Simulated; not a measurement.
# Mg16Ca8Br, a composed functional: a self-consistent calculation at fixed positions

Program: an electronic-structure code (development build), plane waves with its own PAW datasets. The cell is a crystal's, with a point defect. It was generated, and needn't be a real material.

## Input

Lengths are in Å, energies in eV and positions fractional. Keys for the starting density, mixing and convergence are left out.

```yaml
crystal:
  lattice:
    - [9.465204, 5.295002, 0.086147]
    - [-3.258766, 5.474612, -0.028565]
    - [3.196265, 5.385018, 10.472484]
  atoms:
    - { symbol: Mg, position: [0.989427, 0.997967, 0.005189] }
    - { symbol: Mg, position: [0.48131, 0.496664, 0.026564] }
    - { symbol: Mg, position: [0.246688, 0.251183, 0.50692] }
    - { symbol: Mg, position: [0.736292, 0.777711, 0.509834] }
    - { symbol: Mg, position: [0.273921, 0.118251, 0.254675] }
    - { symbol: Mg, position: [0.786554, 0.63183, 0.250297] }
    - { symbol: Mg, position: [0.211098, 0.891577, 0.735076] }
    - { symbol: Mg, position: [0.720847, 0.351758, 0.750154] }
    - { symbol: Mg, position: [0.033138, 0.867151, 0.265212] }
    - { symbol: Mg, position: [0.55299, 0.381768, 0.257494] }
    - { symbol: Mg, position: [0.202308, 0.395808, 0.741755] }
    - { symbol: Mg, position: [0.697252, 0.886325, 0.765566] }
    - { symbol: Mg, position: [0.277918, 0.619546, 0.246833] }
    - { symbol: Mg, position: [0.800981, 0.15075, 0.247974] }
    - { symbol: Mg, position: [0.456802, 0.628863, 0.74789] }
    - { symbol: Mg, position: [0.954724, 0.103215, 0.750988] }
    - { symbol: Ca, position: [0.127039, 0.481295, 0.070813] }
    - { symbol: Ca, position: [0.640299, 0.995184, 0.060375] }
    - { symbol: Ca, position: [0.059221, 0.719355, 0.561593] }
    - { symbol: Ca, position: [0.54588, 0.237154, 0.573706] }
    - { symbol: Ca, position: [0.451585, 0.789256, 0.432756] }
    - { symbol: Ca, position: [0.936106, 0.266521, 0.452767] }
    - { symbol: Ca, position: [0.368504, 0.01198, 0.925813] }
    - { symbol: Ca, position: [0.861681, 0.503904, 0.937396] }
    - { symbol: Br, position: [0.757746, 0.484173, 0.463906] }
kpoints:
  mp_grid: { grid: [2, 3, 2], shift: [0.0, 0.5, 0.0] }
magnetization:
  spin_polarized: false
scf:
  occupations: { method: fermi_dirac }
  lower_state_search: "off"
hamiltonian:
  pseudopotentials: { kind: paw }
  xc:
    exchange: { pbe: { weight: 1.0, kappa: 0.486, mu: 0.242 } }
    correlation: pbe
basis:
  ecutwfc: 420
```

## Result

- Free energy: -48092.1959 eV per cell, -1923.6878 eV per atom (its zero depends on the PAW datasets)
- Energy extrapolated to zero smearing: -48091.8885 eV per cell
- Valence electrons: 247
- k-points at the start of the run: 8
- Spin: not polarised

Electrons near each atom are the smooth valence density's integral over a sphere (radii in Å: Mg 1.40, Ca 1.40, Br 1.40). The spheres may overlap, only waves up to 11 Å⁻¹ are summed, and the values aren't ionic charges.

| Atom | Electrons |
|---|---|
| Mg 1 | 8.82 |
| Mg 2 | 8.84 |
| Mg 3 | 8.85 |
| Mg 4 | 9.38 |
| Mg 5 | 8.84 |
| Mg 6 | 9.03 |
| Mg 7 | 8.86 |
| Mg 8 | 8.85 |
| Mg 9 | 8.87 |
| Mg 10 | 8.85 |
| Mg 11 | 8.85 |
| Mg 12 | 8.86 |
| Mg 13 | 8.85 |
| Mg 14 | 8.87 |
| Mg 15 | 8.85 |
| Mg 16 | 8.88 |
| Ca 17 | 8.34 |
| Ca 18 | 8.35 |
| Ca 19 | 8.35 |
| Ca 20 | 8.61 |
| Ca 21 | 8.34 |
| Ca 22 | 8.59 |
| Ca 23 | 8.34 |
| Ca 24 | 8.35 |
| Br 25 | 6.62 |

Long-wave Fourier components of the smooth valence density, as its integral over the cell times exp(-iG·r), in electrons:

| h k l | d, Å | Re | Im |
|---|---|---|---|
| 0 0 1 | 10.442 | -8.67 | -0.93 |
| 1 0 1 | 9.683 | 1.48 | -4.86 |
| 1 0 0 | 9.561 | 2.10 | 7.52 |
| 0 1 0 | 6.106 | -2.84 | -2.43 |
| 0 1 1 | 6.077 | 4.90 | 6.38 |
| 1 0 2 | 5.899 | -6.31 | 5.80 |
| 1 0 -1 | 5.817 | -1.76 | -0.91 |
| 1 -1 0 | 5.556 | 13.3 | -0.15 |
| 1 1 1 | 5.428 | 16.8 | 4.17 |
| 2 0 1 | 5.420 | 21.9 | 5.25 |
| 0 0 2 | 5.221 | -21.9 | -2.69 |
| 1 -1 1 | 4.937 | -15.5 | 3.01 |
| 1 -1 -1 | 4.874 | 8.88 | 9.66 |
| 2 0 2 | 4.842 | 5.42 | 2.28 |

This state isn't known to be the ground state.
